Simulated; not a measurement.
# PbRuO3, PBEsol with spin-orbit coupling: a self-consistent calculation at fixed positions

Program: an electronic-structure code (development build), plane waves with its own PAW datasets. The cell is a known structure type with other elements put in, then strained and with its atoms displaced. It was generated, and needn't be a real material.

## Input

Lengths are in Å, energies in eV and positions fractional. Keys for the starting density, mixing and convergence are left out.

```yaml
crystal:
  lattice:
    - [3.854915, -0.028247, -0.067376]
    - [-0.028247, 3.859071, 0.074393]
    - [-0.083143, 0.091803, 4.691741]
  atoms:
    - { symbol: Pb, position: [0.996325, 0.95669, 0.015514] }
    - { symbol: Ru, position: [0.516459, 0.500988, 0.582826], spin: 2, spin_axis: [0.99982, -0.00733, -0.01747] }
    - { symbol: O, position: [0.528222, 0.553921, 0.199334] }
    - { symbol: O, position: [0.473893, 0.996722, 0.664008] }
    - { symbol: O, position: [0.990457, 0.505689, 0.691776] }
kpoints:
  mp_grid: { grid: [5, 5, 4], shift: [0.5, 0.0, 0.5] }
magnetization:
  noncollinear: true
  spin_orbit: true
scf:
  occupations: { method: cold, width: 0.0197 }
hamiltonian:
  pseudopotentials: { kind: paw_fr }
  xc: pbesol
basis:
  ecutwfc: 420
```

## Result

- Free energy: -19289.5268 eV per cell, -3857.9054 eV per atom (its zero depends on the PAW datasets)
- Energy extrapolated to zero smearing: -19289.5269 eV per cell
- Valence electrons: 48
- k-points at the start of the run: 100
- Spin: spinor wavefunctions
- Total spin moment of the cell: about (0.0, 0.2, 0.0) μB

Electrons near each atom are the smooth valence density's integral over a sphere (radii in Å: Pb 1.40, Ru 1.40, O 0.95). The spheres may overlap, only waves up to 11 Å⁻¹ are summed, and the values aren't ionic charges. The spin moments are the program's own, under a smooth weight round each atom that overlaps its neighbours', so an atom can show some of a neighbour's spin and they needn't add up to the total.

| Atom | Electrons | Spin moment (x, y, z), μB |
|---|---|---|
| Pb 1 | 11.89 | 0.00, 0.00, 0.00 |
| Ru 2 | 15.90 | 0.00, 0.11, 0.00 |
| O 3 | 5.62 | 0.00, 0.04, 0.00 |
| O 4 | 5.65 | 0.00, 0.01, 0.00 |
| O 5 | 5.68 | 0.00, 0.03, 0.00 |

Long-wave Fourier components of the smooth valence density, as its integral over the cell times exp(-iG·r), in electrons:

| h k l | d, Å | Re | Im |
|---|---|---|---|
| 0 0 1 | 4.687 | -3.59 | 9.70 |
| 0 1 0 | 3.857 | -7.20 | 4.48 |
| 1 0 0 | 3.853 | -6.98 | 1.75 |
| 0 1 1 | 3.036 | 14.9 | 0.49 |
| 1 0 -1 | 3.028 | 14.4 | 0.72 |
| 1 0 1 | 2.927 | 15.2 | -1.00 |
| 0 1 -1 | 2.923 | 11.8 | 3.94 |
| 1 -1 0 | 2.744 | 11.1 | -2.84 |
| 1 1 0 | 2.707 | 10.3 | -1.95 |
| 1 -1 -1 | 2.424 | 1.78 | 6.83 |
| 1 1 1 | 2.347 | 2.57 | -4.25 |
| 0 0 2 | 2.344 | 1.80 | -15.2 |
| 1 1 -1 | 2.342 | 3.48 | 8.45 |
| 1 -1 1 | 2.316 | 4.68 | -6.80 |

This state isn't known to be the ground state.
